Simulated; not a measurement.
# H2K2F8, a composed functional: a self-consistent calculation at fixed positions

Program: an electronic-structure code (development build), plane waves with its own PAW datasets. The cell is a known structure type with other elements put in, at an estimated volume, with no exact symmetry. It was generated, and needn't be a real material.

## Input

Lengths are in Å, energies in eV and positions fractional. Keys for the starting density, mixing and convergence are left out.

```yaml
crystal:
  lattice:
    - [-0.14528355, 5.58969117, -0.07152518]
    - [5.67170586, -0.14528355, 0.02173143]
    - [2.74352507, 2.78699393, -5.15691803]
  atoms:
    - { symbol: H, position: [0.51547, 0.045998, 0.952443] }
    - { symbol: H, position: [0.993505, 0.546385, 0.004897] }
    - { symbol: K, position: [0.694079, 0.707245, 0.516196] }
    - { symbol: K, position: [0.244747, 0.249653, 0.491104] }
    - { symbol: F, position: [0.51319, 0.015565, 0.251021] }
    - { symbol: F, position: [0.052309, 0.209919, 0.242115] }
    - { symbol: F, position: [0.218232, 0.731257, 0.252979] }
    - { symbol: F, position: [0.705353, 0.539276, 0.291229] }
    - { symbol: F, position: [0.965106, 0.746559, 0.753854] }
    - { symbol: F, position: [0.447904, 0.95063, 0.799491] }
    - { symbol: F, position: [0.233108, 0.405293, 0.823507] }
    - { symbol: F, position: [0.805659, 0.269597, 0.771146] }
kpoints:
  mp_grid: { grid: [4, 4, 4], shift: [0.5, 0.5, 0.0] }
magnetization:
  spin_polarized: false
scf:
  occupations: { method: fermi_dirac }
  lower_state_search: "off"
hamiltonian:
  pseudopotentials: { kind: paw }
  xc: { exchange: { rpbe: 0.29, slater: 0.71 }, correlation: pbe }
basis:
  ecutwfc: 420
```

## Result

- Free energy: -9343.2099 eV per cell, -778.6008 eV per atom (its zero depends on the PAW datasets)
- Energy extrapolated to zero smearing: -9342.8673 eV per cell
- Valence electrons: 76
- k-points at the start of the run: 32
- Spin: not polarised

Electrons near each atom are the smooth valence density's integral over a sphere (radii in Å: H 0.66, K 1.40, F 0.96). The spheres may overlap, only waves up to 11 Å⁻¹ are summed, and the values aren't ionic charges.

| Atom | Electrons |
|---|---|
| H 1 | 0.35 |
| H 2 | 0.27 |
| K 3 | 8.09 |
| K 4 | 7.96 |
| F 5 | 6.42 |
| F 6 | 6.41 |
| F 7 | 6.39 |
| F 8 | 6.54 |
| F 9 | 6.45 |
| F 10 | 6.48 |
| F 11 | 6.43 |
| F 12 | 6.47 |

Long-wave Fourier components of the smooth valence density, as its integral over the cell times exp(-iG·r), in electrons:

| h k l | d, Å | Re | Im |
|---|---|---|---|
| 0 0 1 | 5.131 | -8.49 | -0.28 |
| 0 1 0 | 4.974 | -0.96 | -0.73 |
| 1 0 1 | 4.957 | -0.77 | -0.06 |
| 0 1 1 | 4.946 | 4.15 | -3.23 |
| 1 0 0 | 4.853 | 0.05 | -2.87 |
| 1 -1 0 | 4.083 | -2.04 | 0.27 |
| 1 1 1 | 3.878 | -4.82 | 2.00 |
| 1 -1 1 | 3.232 | -13.8 | 1.02 |
| 1 -1 -1 | 3.159 | -12.3 | 4.70 |
| 1 1 2 | 3.113 | -6.90 | -2.01 |
| 1 1 0 | 3.075 | -14.9 | -7.47 |
| 1 0 2 | 2.950 | -1.36 | -2.60 |
| 0 1 -1 | 2.937 | 1.04 | -1.01 |
| 0 1 2 | 2.920 | -0.67 | -3.59 |

This state isn't known to be the ground state.
